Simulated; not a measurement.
# Th2O2S2, PBE: a self-consistent calculation at fixed positions

Program: an electronic-structure code (development build), plane waves with its own PAW datasets. The cell is strained, with displaced atoms. It was generated, and needn't be a real material.

## Input

Lengths are in Å, energies in eV and positions fractional. Keys for the starting density, mixing and convergence are left out.

```yaml
crystal:
  lattice:
    - [4.000081, -0.073371, 0.041642]
    - [-0.073371, 4.003423, 0.058749]
    - [0.070886, 0.100005, 6.844023]
  atoms:
    - { symbol: Th, position: [0.973458, 0.533544, 0.218399] }
    - { symbol: Th, position: [0.454, 0.985792, 0.831106] }
    - { symbol: O, position: [0.989492, 0.023357, 0.959549] }
    - { symbol: O, position: [0.505624, 0.497617, 0.968743] }
    - { symbol: S, position: [0.012294, 0.424989, 0.661695] }
    - { symbol: S, position: [0.487236, 0.981259, 0.400421] }
kpoints:
  mp_grid: { grid: [5, 5, 3], shift: [0.0, 0.0, 0.5] }
magnetization:
  spin_polarized: false
scf:
  occupations: { method: fermi_dirac }
  lower_state_search: "off"
hamiltonian:
  pseudopotentials: { kind: paw }
  xc: pbe
basis:
  ecutwfc: 420
```

## Result

- Free energy: -29416.7824 eV per cell, -4902.7971 eV per atom (its zero depends on the PAW datasets)
- Energy extrapolated to zero smearing: -29416.7797 eV per cell
- Valence electrons: 48
- k-points at the start of the run: 38
- Spin: not polarised

Electrons near each atom are the smooth valence density's integral over a sphere (radii in Å: Th 1.40, O 0.95, S 1.32). The spheres may overlap, only waves up to 11 Å⁻¹ are summed, and the values aren't ionic charges.

| Atom | Electrons |
|---|---|
| Th 1 | 8.39 |
| Th 2 | 8.93 |
| O 3 | 5.81 |
| O 4 | 5.77 |
| S 5 | 5.42 |
| S 6 | 5.33 |

Long-wave Fourier components of the smooth valence density, as its integral over the cell times exp(-iG·r), in electrons:

| h k l | d, Å | Re | Im |
|---|---|---|---|
| 0 0 1 | 6.841 | 10.5 | 3.13 |
| 0 1 0 | 4.000 | 0.51 | -0.33 |
| 1 0 0 | 3.997 | 0.09 | -0.85 |
| 0 1 1 | 3.499 | 2.74 | 5.11 |
| 1 0 1 | 3.484 | 1.41 | -3.65 |
| 0 0 2 | 3.420 | 1.25 | 6.70 |
| 1 0 -1 | 3.419 | -2.59 | 4.06 |
| 0 1 -1 | 3.409 | -1.97 | -4.57 |
| 1 -1 0 | 2.881 | -2.71 | 0.09 |
| 1 1 0 | 2.776 | -2.15 | -2.85 |
| 1 -1 -1 | 2.661 | 10.3 | -2.21 |
| 1 -1 1 | 2.650 | 7.06 | 1.11 |
| 0 1 2 | 2.639 | 1.39 | 6.84 |
| 1 0 2 | 2.627 | -2.07 | -6.43 |

This state isn't known to be the ground state.
